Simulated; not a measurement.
# B2Si2Y, PBE: a self-consistent calculation at fixed positions

Program: an electronic-structure code (development build), plane waves with its own PAW datasets. The cell is a known structure type with other elements put in, at an estimated volume. It was generated, and needn't be a real material.

## Input

Lengths are in Å, energies in eV and positions fractional. Keys for the starting density, mixing and convergence are left out.

```yaml
crystal:
  lattice:
    - [0.0, 3.855241, 0.0]
    - [3.855241, 0.0, 0.0]
    - [1.92762, 1.92762, -4.558736]
  atoms:
    - { symbol: B, position: [0.75, 0.25, 0.5] }
    - { symbol: B, position: [0.25, 0.75, 0.5] }
    - { symbol: Si, position: [0.375, 0.375, 0.25] }
    - { symbol: Si, position: [0.625, 0.625, 0.75] }
    - { symbol: "Y", position: [0.0, 0.0, 0.0] }
kpoints:
  mp_grid: { grid: [5, 5, 4], shift: [0.5, 0.5, 0.5] }
magnetization:
  spin_polarized: false
scf:
  occupations: { method: cold, width: 0.0287 }
  lower_state_search: "off"
hamiltonian:
  pseudopotentials: { kind: paw }
  xc: pbe
basis:
  ecutwfc: 420
```

## Result

- Free energy: -5430.8059 eV per cell, -1086.1612 eV per atom (its zero depends on the PAW datasets)
- Energy extrapolated to zero smearing: -5430.8056 eV per cell
- Valence electrons: 25
- k-points at the start of the run: 30
- Spin: not polarised

Electrons near each atom are the smooth valence density's integral over a sphere (radii in Å: B 1.15, Si 1.40, Y 1.40). The spheres may overlap, only waves up to 11 Å⁻¹ are summed, and the values aren't ionic charges.

| Atom | Electrons |
|---|---|
| B 1 | 2.67 |
| B 2 | 2.67 |
| Si 3 | 3.80 |
| Si 4 | 3.80 |
| Y 5 | 9.01 |

Long-wave Fourier components of the smooth valence density, as its integral over the cell times exp(-iG·r), in electrons:

| h k l | d, Å | Re | Im |
|---|---|---|---|
| 0 0 1 | 4.559 | 3.40 | 0.00 |
| 0 1 0 | 3.551 | 3.97 | 0.00 |
| 0 1 1 | 3.551 | 3.95 | 0.00 |
| 1 0 0 | 3.551 | 3.97 | 0.00 |
| 1 0 1 | 3.551 | 3.95 | 0.00 |
| 1 1 1 | 2.726 | 3.88 | 0.00 |
| 1 -1 0 | 2.726 | 3.89 | 0.00 |
| 0 1 2 | 2.387 | 4.40 | 0.00 |
| 0 1 -1 | 2.387 | 4.39 | 0.00 |
| 1 0 2 | 2.387 | 4.40 | 0.00 |
| 1 0 -1 | 2.387 | 4.39 | 0.00 |
| 1 1 0 | 2.340 | 5.34 | 0.00 |
| 1 1 2 | 2.340 | 5.33 | 0.00 |
| 1 -1 1 | 2.340 | 5.33 | 0.00 |

This state isn't known to be the ground state.
